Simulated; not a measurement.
# Rh3Sc, r2SCAN +U: a self-consistent calculation at fixed positions

Program: an electronic-structure code (development build), plane waves with its own PAW datasets. The cell is strained, with displaced atoms. It was generated, and needn't be a real material.

## Input

Lengths are in Å, energies in eV and positions fractional. Keys for the starting density, mixing and convergence are left out.

```yaml
crystal:
  lattice:
    - [3.978184, -0.035954, -0.015501]
    - [-0.035954, 3.948079, -0.023675]
    - [-0.015501, -0.023675, 3.987237]
  atoms:
    - { symbol: Rh, position: [0.989322, 0.471262, 0.518674] }
    - { symbol: Rh, position: [0.526712, 0.002842, 0.515689] }
    - { symbol: Rh, position: [0.524054, 0.484867, 0.989486] }
    - { symbol: Sc, position: [0.979042, 0.003035, 0.002192] }
kpoints:
  mp_grid: { grid: [5, 5, 5], shift: [0.0, 0.0, 0.0] }
magnetization:
  spin_polarized: false
scf:
  occupations: { method: fermi_dirac }
  lower_state_search: "off"
hamiltonian:
  pseudopotentials: { kind: paw }
  xc: r2scan
  hubbard:
    projectors: all-electron-ortho-atomic
    sites: [{ species: Sc, l: d, u_eff: 7.2 }]
basis:
  ecutwfc: 500
```

## Result

- Free energy: -21383.9271 eV per cell, -5345.9818 eV per atom (its zero depends on the PAW datasets)
- Energy extrapolated to zero smearing: -21383.8823 eV per cell
- Valence electrons: 62
- k-points at the start of the run: 63
- Spin: not polarised

Electrons near each atom are the smooth valence density's integral over a sphere (radii in Å: Rh 1.40, Sc 1.40). The spheres may overlap, only waves up to 11 Å⁻¹ are summed, and the values aren't ionic charges.

| Atom | Electrons |
|---|---|
| Rh 1 | 16.40 |
| Rh 2 | 16.40 |
| Rh 3 | 16.39 |
| Sc 4 | 9.55 |

Eigenvalues of the Hubbard occupation matrices (for one spin):

- Sc 4 3d: 0.11 0.11 0.14 0.14 0.14

Long-wave Fourier components of the smooth valence density, as the integral over the cell of the density times exp(-iG·r), in electrons:

| h k l | d, Å | Re | Im |
|---|---|---|---|
| 0 0 1 | 3.987 | -5.27 | 3.56 |
| 1 0 0 | 3.978 | -5.16 | 6.03 |
| 0 1 0 | 3.947 | -5.12 | -3.95 |
| 1 -1 0 | 2.828 | -4.56 | 1.11 |
| 1 0 -1 | 2.827 | -4.04 | 0.48 |
| 0 1 -1 | 2.822 | -4.77 | 1.83 |
| 1 0 1 | 2.805 | -4.69 | -0.58 |
| 0 1 1 | 2.788 | -4.14 | 0.00 |
| 1 1 0 | 2.777 | -3.87 | -0.52 |
| 1 -1 1 | 2.310 | 28.5 | -4.70 |
| 1 -1 -1 | 2.303 | 28.6 | -2.12 |
| 1 1 -1 | 2.294 | 28.3 | 1.79 |
| 1 1 1 | 2.264 | 28.1 | -0.67 |
| 0 0 2 | 1.994 | 23.5 | -2.05 |

This state isn't known to be the ground state.
